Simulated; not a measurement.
# Pb4I4F4, r2SCAN: a self-consistent calculation at fixed positions

Program: an electronic-structure code (development build), plane waves with its own PAW datasets. The cell is a slab in vacuum. It was generated, and needn't be a real material.

## Input

Lengths are in Å, energies in eV and positions fractional. Keys for the starting density, mixing and convergence are left out.

```yaml
crystal:
  lattice:
    - [8.401098, 0.0, 0.0]
    - [0.081138, 4.020185, 0.0]
    - [0.0, 0.0, 23.39108171]
  atoms:
    - { symbol: Pb, position: [0.175685, 0.253901, 0.46240907] }
    - { symbol: Pb, position: [0.162304, 0.238347, 0.63142825] }
    - { symbol: Pb, position: [0.836045, 0.764243, 0.36953325] }
    - { symbol: Pb, position: [0.843161, 0.7496, 0.5475213] }
    - { symbol: I, position: [0.678531, 0.240203, 0.45106772] }
    - { symbol: I, position: [0.676278, 0.186463, 0.63661364] }
    - { symbol: I, position: [0.346822, 0.743765, 0.37198367] }
    - { symbol: I, position: [0.342098, 0.764307, 0.54802606] }
    - { symbol: F, position: [0.002157, 0.702277, 0.46169497] }
    - { symbol: F, position: [0.018774, 0.702639, 0.62898145] }
    - { symbol: F, position: [0.999268, 0.292045, 0.36338636] }
    - { symbol: F, position: [0.007968, 0.210929, 0.54769529] }
kpoints:
  mp_grid: { grid: [2, 5, 1], shift: [0.5, 0.0, 0.0] }
magnetization:
  spin_polarized: false
scf:
  occupations: { method: gaussian, width: 0.0461 }
  lower_state_search: "off"
hamiltonian:
  pseudopotentials: { kind: paw }
  xc: r2scan
efield:
  axis: 3
  dipole_correction: true
basis:
  ecutwfc: 500
```

## Result

- Free energy: -81040.1559 eV per cell, -6753.3463 eV per atom (its zero depends on the PAW datasets)
- Energy extrapolated to zero smearing: -81040.1559 eV per cell
- Valence electrons: 152
- k-points at the start of the run: 5
- Spin: not polarised

Electrons near each atom are the smooth valence density's integral over a sphere (radii in Å: Pb 1.40, I 1.40, F 0.96). The spheres may overlap, only waves up to 11 Å⁻¹ are summed, and the values aren't ionic charges.

| Atom | Electrons |
|---|---|
| Pb 1 | 11.84 |
| Pb 2 | 11.82 |
| Pb 3 | 11.77 |
| Pb 4 | 11.86 |
| I 5 | 15.16 |
| I 6 | 15.13 |
| I 7 | 15.11 |
| I 8 | 15.16 |
| F 9 | 6.74 |
| F 10 | 6.74 |
| F 11 | 6.69 |
| F 12 | 6.75 |

Long-wave Fourier components of the smooth valence density, as the integral over the cell of the density times exp(-iG·r), in electrons:

| h k l | d, Å | Re | Im |
|---|---|---|---|
| 0 0 1 | 23.391 | -123 | 1.56 |
| 0 0 2 | 11.695 | 55.0 | -1.81 |
| 1 0 0 | 8.399 | 21.2 | 0.30 |
| 1 0 1 | 7.905 | -19.0 | 2.13 |
| 1 0 -1 | 7.905 | -16.0 | -1.00 |
| 0 0 3 | 7.797 | 9.68 | 0.82 |
| 1 0 2 | 6.822 | 8.93 | -5.33 |
| 1 0 -2 | 6.822 | 8.39 | 0.80 |
| 0 0 4 | 5.848 | -37.1 | 0.18 |
| 1 0 3 | 5.714 | 3.77 | 6.97 |
| 1 0 -3 | 5.714 | -4.08 | -0.80 |
| 1 0 4 | 4.799 | -11.8 | -5.39 |
| 1 0 -4 | 4.799 | 5.26 | 0.86 |
| 0 0 5 | 4.678 | 23.6 | -0.19 |

This state isn't known to be the ground state.
